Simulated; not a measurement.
# Zn2Se2As6Ho2, a composed functional: a self-consistent calculation at fixed positions

Program: an electronic-structure code (development build), plane waves with its own PAW datasets. The cell is a stack of two films. It was generated, and needn't be a real material.

## Input

Lengths are in Å, energies in eV and positions fractional. Keys for the starting density, mixing and convergence are left out.

```yaml
crystal:
  lattice:
    - [4.237297, -0.095653, 0.00589]
    - [-0.124946, 5.209638, 0.019213]
    - [0.016409, 0.04098, 11.959199]
  atoms:
    - { symbol: Zn, position: [0.464219, 0.421042, 0.226446] }
    - { symbol: Zn, position: [0.986387, 0.911947, 0.115036] }
    - { symbol: Se, position: [0.441824, 0.800308, 0.227117] }
    - { symbol: Se, position: [0.968641, 0.300934, 0.113817] }
    - { symbol: As, position: [0.822967, 0.758267, 0.434482] }
    - { symbol: As, position: [0.828654, 0.733228, 0.748279] }
    - { symbol: As, position: [0.832459, 0.247055, 0.589709] }
    - { symbol: As, position: [0.826739, 0.250353, 0.900874] }
    - { symbol: As, position: [0.340324, 0.247103, 0.431956] }
    - { symbol: As, position: [0.326721, 0.25539, 0.740608] }
    - { symbol: Ho, position: [0.331801, 0.753444, 0.587931] }
    - { symbol: Ho, position: [0.314754, 0.740831, 0.900807] }
kpoints:
  mp_grid: { grid: [4, 4, 2], shift: [0.5, 0.5, 0.0] }
magnetization:
  spin_polarized: false
scf:
  occupations: { method: fermi_dirac }
  lower_state_search: "off"
hamiltonian:
  pseudopotentials: { kind: paw }
  xc: { exchange: pbe, correlation: pbe }
basis:
  ecutwfc: 420
```

## Result

- Free energy: -69347.9251 eV per cell, -5778.9938 eV per atom (its zero depends on the PAW datasets)
- Energy extrapolated to zero smearing: -69347.2572 eV per cell
- Valence electrons: 188
- k-points at the start of the run: 16
- Spin: not polarised

Electrons near each atom are the smooth valence density's integral over a sphere (radii in Å: Zn 1.40, Se 1.40, As 1.40, Ho 1.40). The spheres may overlap, only waves up to 11 Å⁻¹ are summed, and the values aren't ionic charges.

| Atom | Electrons |
|---|---|
| Zn 1 | 11.76 |
| Zn 2 | 11.68 |
| Se 3 | 15.39 |
| Se 4 | 15.38 |
| As 5 | 13.79 |
| As 6 | 14.05 |
| As 7 | 13.80 |
| As 8 | 13.85 |
| As 9 | 13.78 |
| As 10 | 13.91 |
| Ho 11 | 19.04 |
| Ho 12 | 18.95 |

Long-wave Fourier components of the smooth valence density, as its integral over the cell times exp(-iG·r), in electrons:

| h k l | d, Å | Re | Im |
|---|---|---|---|
| 0 0 1 | 11.959 | -4.49 | 11.1 |
| 0 0 2 | 5.979 | -5.49 | -12.5 |
| 0 1 0 | 5.205 | -1.64 | 10.2 |
| 0 1 1 | 4.785 | -1.69 | -5.05 |
| 0 1 -1 | 4.760 | 2.66 | -3.79 |
| 1 0 0 | 4.234 | -3.19 | -11.1 |
| 1 0 1 | 3.995 | 15.9 | 6.85 |
| 1 0 -1 | 3.987 | 15.8 | -4.42 |
| 0 0 3 | 3.986 | -31.9 | 9.92 |
| 0 1 2 | 3.940 | 0.92 | -8.13 |
| 0 1 -2 | 3.912 | 12.7 | -1.10 |
| 1 0 2 | 3.460 | 20.8 | -10.1 |
| 1 0 -2 | 3.450 | 19.0 | 18.3 |
| 1 -1 0 | 3.362 | -3.83 | 15.8 |

This state isn't known to be the ground state.
